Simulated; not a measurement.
# HfLi2F6BaGaHSn, PBE: a self-consistent calculation at fixed positions

Program: an electronic-structure code (development build), plane waves with its own PAW datasets. The cell is a stack of two films. It was generated, and needn't be a real material.

## Input

Lengths are in Å, energies in eV and positions fractional. Keys for the starting density, mixing and convergence are left out.

```yaml
crystal:
  lattice:
    - [4.765661, -0.061696, -0.075005]
    - [0.068861, -5.132581, -0.022101]
    - [-0.147234, 0.03887, 9.13885]
  atoms:
    - { symbol: Hf, position: [0.256754, 0.004938, 0.249227] }
    - { symbol: Li, position: [0.740822, 0.498384, 0.381213] }
    - { symbol: Li, position: [0.746612, 0.477031, 0.069567] }
    - { symbol: F, position: [0.986689, 0.154293, 0.394155] }
    - { symbol: F, position: [0.965619, 0.709752, 0.227894] }
    - { symbol: F, position: [0.9948, 0.160935, 0.087477] }
    - { symbol: F, position: [0.501428, 0.83845, 0.370709] }
    - { symbol: F, position: [0.513787, 0.33168, 0.242738] }
    - { symbol: F, position: [0.493971, 0.840948, 0.086553] }
    - { symbol: Ba, position: [0.291469, 0.560586, 0.709227] }
    - { symbol: Ga, position: [0.832102, 0.095586, 0.563967] }
    - { symbol: H, position: [0.795561, 0.422814, 0.558625] }
    - { symbol: Sn, position: [0.839476, 0.00738, 0.865759] }
kpoints:
  mp_grid: { grid: [4, 4, 2], shift: [0.0, 0.0, 0.5] }
magnetization:
  spin_polarized: false
scf:
  occupations: { method: fermi_dirac }
  lower_state_search: "off"
hamiltonian:
  pseudopotentials: { kind: paw }
  xc: pbe
basis:
  ecutwfc: 420
```

## Result

- Free energy: -36763.6029 eV per cell, -2827.9695 eV per atom (its zero depends on the PAW datasets)
- Energy extrapolated to zero smearing: -36763.5713 eV per cell
- Valence electrons: 112
- k-points at the start of the run: 16
- Spin: not polarised

Electrons near each atom are the smooth valence density's integral over a sphere (radii in Å: Hf 1.40, Li 1.40, F 0.96, Ba 1.40, Ga 1.40, H 0.66, Sn 1.40). The spheres may overlap, only waves up to 11 Å⁻¹ are summed, and the values aren't ionic charges.

| Atom | Electrons |
|---|---|
| Hf 1 | 24.67 |
| Li 2 | 3.41 |
| Li 3 | 2.83 |
| F 4 | 6.85 |
| F 5 | 6.73 |
| F 6 | 6.76 |
| F 7 | 6.86 |
| F 8 | 6.74 |
| F 9 | 6.71 |
| Ba 10 | 7.35 |
| Ga 11 | 12.54 |
| H 12 | 0.71 |
| Sn 13 | 12.17 |

Long-wave Fourier components of the smooth valence density, as its integral over the cell times exp(-iG·r), in electrons:

| h k l | d, Å | Re | Im |
|---|---|---|---|
| 0 0 1 | 9.135 | -2.26 | -33.8 |
| 0 1 0 | 5.131 | 40.1 | -5.05 |
| 1 0 0 | 4.763 | 8.65 | -0.40 |
| 0 0 2 | 4.568 | -23.4 | -1.61 |
| 0 1 -1 | 4.489 | -0.23 | 21.8 |
| 0 1 1 | 4.459 | 2.36 | -10.0 |
| 1 0 -1 | 4.279 | 20.4 | -8.93 |
| 1 0 1 | 4.169 | -22.1 | 4.62 |
| 1 1 0 | 3.537 | 17.3 | -17.6 |
| 1 -1 0 | 3.446 | 3.78 | 6.96 |
| 0 1 -2 | 3.425 | -2.57 | -12.8 |
| 0 1 2 | 3.398 | -7.45 | -0.48 |
| 1 0 -2 | 3.350 | 10.1 | 26.8 |
| 1 1 -1 | 3.331 | 26.0 | -9.90 |

This state isn't known to be the ground state.
